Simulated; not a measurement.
# N8Ta2Lu2, PBE: a self-consistent calculation at fixed positions

Program: an electronic-structure code (development build), plane waves with its own PAW datasets. The cell is a known structure type with other elements put in, at an estimated volume. It was generated, and needn't be a real material.

## Input

Lengths are in Å, energies in eV and positions fractional. Keys for the starting density, mixing and convergence are left out.

```yaml
crystal:
  lattice:
    - [5.373481, 0.0, 0.0]
    - [0.0, 5.562168, 0.0]
    - [-0.549808, 0.0, 5.161752]
  atoms:
    - { symbol: "N", position: [0.0995, 0.0844, 0.2505] }
    - { symbol: "N", position: [0.4005, 0.0844, 0.7495] }
    - { symbol: "N", position: [0.9005, 0.9156, 0.7495] }
    - { symbol: "N", position: [0.5995, 0.9156, 0.2505] }
    - { symbol: "N", position: [0.5018, 0.433, 0.2704] }
    - { symbol: "N", position: [0.9982, 0.433, 0.7296] }
    - { symbol: "N", position: [0.4982, 0.567, 0.7296] }
    - { symbol: "N", position: [0.0018, 0.567, 0.2704] }
    - { symbol: Ta, position: [0.25, 0.3038, 0.0] }
    - { symbol: Ta, position: [0.75, 0.6962, 0.0] }
    - { symbol: Lu, position: [0.25, 0.7681, 0.5] }
    - { symbol: Lu, position: [0.75, 0.2319, 0.5] }
kpoints:
  mp_grid: { grid: [4, 3, 4], shift: [0.0, 0.0, 0.0] }
magnetization:
  spin_polarized: false
scf:
  occupations: { method: cold, width: 0.0201 }
  lower_state_search: "off"
hamiltonian:
  pseudopotentials: { kind: paw }
  xc: pbe
basis:
  ecutwfc: 420
```

## Result

- Free energy: -52399.2593 eV per cell, -4366.6049 eV per atom (its zero depends on the PAW datasets)
- Energy extrapolated to zero smearing: -52399.2595 eV per cell
- Valence electrons: 116
- k-points at the start of the run: 20
- Spin: not polarised

Electrons near each atom are the smooth valence density's integral over a sphere (radii in Å: N 1.02, Ta 1.40, Lu 1.40). The spheres may overlap, only waves up to 11 Å⁻¹ are summed, and the values aren't ionic charges.

| Atom | Electrons |
|---|---|
| N 1 | 4.66 |
| N 2 | 4.66 |
| N 3 | 4.66 |
| N 4 | 4.66 |
| N 5 | 4.86 |
| N 6 | 4.86 |
| N 7 | 4.86 |
| N 8 | 4.86 |
| Ta 9 | 11.70 |
| Ta 10 | 11.70 |
| Lu 11 | 23.38 |
| Lu 12 | 23.38 |

Long-wave Fourier components of the smooth valence density, as its integral over the cell times exp(-iG·r), in electrons:

| h k l | d, Å | Re | Im |
|---|---|---|---|
| 0 1 0 | 5.562 | -2.73 | 0.00 |
| 0 0 1 | 5.162 | -25.6 | 0.00 |
| 1 1 0 | 3.853 | 18.5 | 0.00 |
| 1 -1 0 | 3.853 | -18.5 | 0.00 |
| 0 1 1 | 3.784 | -7.94 | 0.00 |
| 0 1 -1 | 3.784 | -7.94 | 0.00 |
| 1 1 -1 | 3.208 | -48.8 | 0.00 |
| 1 -1 -1 | 3.208 | 48.8 | 0.00 |
| 1 1 1 | 2.981 | -46.2 | 0.00 |
| 1 -1 1 | 2.981 | 46.2 | 0.00 |
| 0 2 0 | 2.781 | -26.6 | 0.00 |
| 2 0 0 | 2.672 | -27.2 | 0.00 |
| 0 0 2 | 2.581 | 18.8 | 0.00 |
| 2 0 -1 | 2.482 | 29.7 | 0.00 |

This state isn't known to be the ground state.
